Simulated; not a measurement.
# Ni2N2, a composed functional: a self-consistent calculation at fixed positions

Program: an electronic-structure code (development build), plane waves with its own PAW datasets. The cell is a known structure type with other elements put in, at an estimated volume. It was generated, and needn't be a real material.

## Input

Lengths are in Å, energies in eV and positions fractional. Keys for the starting density, mixing and convergence are left out.

```yaml
crystal:
  lattice:
    - [1.54640819, 2.6784558, 0.0]
    - [-1.54640819, 2.6784558, 0.0]
    - [0.0, 0.0, 4.30766726]
  atoms:
    - { symbol: Ni, position: [0.0, 0.0, 0.0], spin: 2.0 }
    - { symbol: Ni, position: [0.0, 0.0, 0.5], spin: -2.0 }
    - { symbol: "N", position: [0.3333, 0.3334, 0.25] }
    - { symbol: "N", position: [0.6666, 0.6667, 0.75] }
kpoints:
  mp_grid: { grid: [7, 7, 4], shift: [0, 0, 0] }
magnetization:
  spin_polarized: true
scf:
  occupations: { method: fermi_dirac }
hamiltonian:
  pseudopotentials: { kind: paw }
  xc: { preset: r2scan0, exx: 0.146 }
basis:
  ecutwfc: 500
```

## Result

- Free energy: -12453.8069 eV per cell, -3113.4517 eV per atom (its zero depends on the PAW datasets)
- Energy extrapolated to zero smearing: -12453.7912 eV per cell
- Valence electrons: 46
- k-points at the start of the run: 60
- Spin: collinear
- Total spin moment of the cell: about -2.0 μB

Electrons near each atom are the smooth valence density's integral over a sphere (radii in Å: Ni 1.38, N 1.02). The spheres may overlap, only waves up to 11 Å⁻¹ are summed, and the values aren't ionic charges. The spin moments are the program's own, from other spheres that don't overlap.

| Atom | Electrons | Spin moment, μB |
|---|---|---|
| Ni 1 | 18.30 | -1.30 |
| Ni 2 | 18.30 | -1.30 |
| N 3 | 4.78 | 0.30 |
| N 4 | 4.78 | 0.30 |

Long-wave Fourier components of the smooth valence density, as its integral over the cell times exp(-iG·r), in electrons:

| h k l | d, Å | Re | Im |
|---|---|---|---|
| 1 0 0 | 2.679 | 22.4 | 0.00 |
| 0 1 0 | 2.679 | 22.4 | 0.00 |
| 1 1 0 | 2.679 | 22.4 | 0.00 |
| 1 0 1 | 2.275 | -4.30 | 0.00 |
| 1 0 -1 | 2.275 | 4.30 | 0.00 |
| 0 1 1 | 2.275 | -4.30 | 0.00 |
| 0 1 -1 | 2.275 | 4.30 | 0.00 |
| 1 1 1 | 2.275 | 4.30 | 0.00 |
| 1 1 -1 | 2.275 | -4.30 | 0.00 |
| 0 0 2 | 2.154 | 17.5 | 0.00 |
| 0 1 2 | 1.679 | 19.1 | 0.00 |
| 0 1 -2 | 1.679 | 19.1 | 0.00 |
| 1 0 2 | 1.679 | 19.1 | 0.00 |
| 1 0 -2 | 1.679 | 19.1 | 0.00 |

This state isn't known to be the ground state.
